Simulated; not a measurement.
# Eu2Se8Gd2P2, PBE: a self-consistent calculation at fixed positions

Program: an electronic-structure code (development build), plane waves with its own PAW datasets. The cell is a known structure type with other elements put in, at an estimated volume. It was generated, and needn't be a real material.

## Input

Lengths are in Å, energies in eV and positions fractional. Keys for the starting density, mixing and convergence are left out.

```yaml
crystal:
  lattice:
    - [6.704213, 0.0, 0.0]
    - [0.0, 6.807221, 0.0]
    - [-2.688863, 0.0, 8.437024]
  atoms:
    - { symbol: Eu, position: [0.7287, 0.25, 0.54747] }
    - { symbol: Eu, position: [0.2713, 0.75, 0.45253] }
    - { symbol: Se, position: [0.0993, 0.25, 0.845] }
    - { symbol: Se, position: [0.9007, 0.75, 0.155] }
    - { symbol: Se, position: [0.1298, 0.25, 0.4471] }
    - { symbol: Se, position: [0.8702, 0.75, 0.5529] }
    - { symbol: Se, position: [0.4951, 0.0018, 0.2558] }
    - { symbol: Se, position: [0.5049, 0.5018, 0.7442] }
    - { symbol: Se, position: [0.5049, 0.9982, 0.7442] }
    - { symbol: Se, position: [0.4951, 0.4982, 0.2558] }
    - { symbol: Gd, position: [0.7735, 0.25, 0.0695] }
    - { symbol: Gd, position: [0.2265, 0.75, 0.9305] }
    - { symbol: P, position: [0.3015, 0.25, 0.6963] }
    - { symbol: P, position: [0.6985, 0.75, 0.3037] }
kpoints:
  mp_grid: { grid: [3, 3, 2], shift: [0.5, 0.0, 0.5] }
magnetization:
  spin_polarized: false
scf:
  occupations: { method: fermi_dirac }
  lower_state_search: "off"
hamiltonian:
  pseudopotentials: { kind: paw }
  xc: pbe
basis:
  ecutwfc: 420
```

## Result

- Free energy: -81445.8472 eV per cell, -5817.5605 eV per atom (its zero depends on the PAW datasets)
- Energy extrapolated to zero smearing: -81443.9977 eV per cell
- Valence electrons: 208
- k-points at the start of the run: 6
- Spin: not polarised

Electrons near each atom are the smooth valence density's integral over a sphere (radii in Å: Eu 1.40, Se 1.40, Gd 1.40, P 1.39). The spheres may overlap, only waves up to 11 Å⁻¹ are summed, and the values aren't ionic charges.

| Atom | Electrons |
|---|---|
| Eu 1 | 14.74 |
| Eu 2 | 14.74 |
| Se 3 | 15.20 |
| Se 4 | 15.20 |
| Se 5 | 15.19 |
| Se 6 | 15.19 |
| Se 7 | 15.22 |
| Se 8 | 15.22 |
| Se 9 | 15.22 |
| Se 10 | 15.22 |
| Gd 11 | 15.75 |
| Gd 12 | 15.75 |
| P 13 | 5.43 |
| P 14 | 5.43 |

Long-wave Fourier components of the smooth valence density, as its integral over the cell times exp(-iG·r), in electrons:

| h k l | d, Å | Re | Im |
|---|---|---|---|
| 0 0 1 | 8.437 | -16.5 | 0.00 |
| 1 0 0 | 6.388 | -16.4 | 0.00 |
| 1 0 -1 | 6.054 | -11.5 | 0.00 |
| 0 1 1 | 5.298 | 15.7 | 0.00 |
| 0 1 -1 | 5.298 | -15.7 | 0.00 |
| 1 1 0 | 4.658 | 11.7 | 0.00 |
| 1 -1 0 | 4.658 | -11.7 | 0.00 |
| 1 1 -1 | 4.524 | 3.80 | 0.00 |
| 1 -1 -1 | 4.524 | -3.80 | 0.00 |
| 1 0 1 | 4.480 | 18.5 | 0.00 |
| 0 0 2 | 4.218 | -8.11 | 0.00 |
| 1 0 -2 | 4.146 | 3.04 | 0.00 |
| 1 1 1 | 3.742 | 18.7 | 0.00 |
| 1 -1 1 | 3.742 | -18.7 | 0.00 |

This state isn't known to be the ground state.
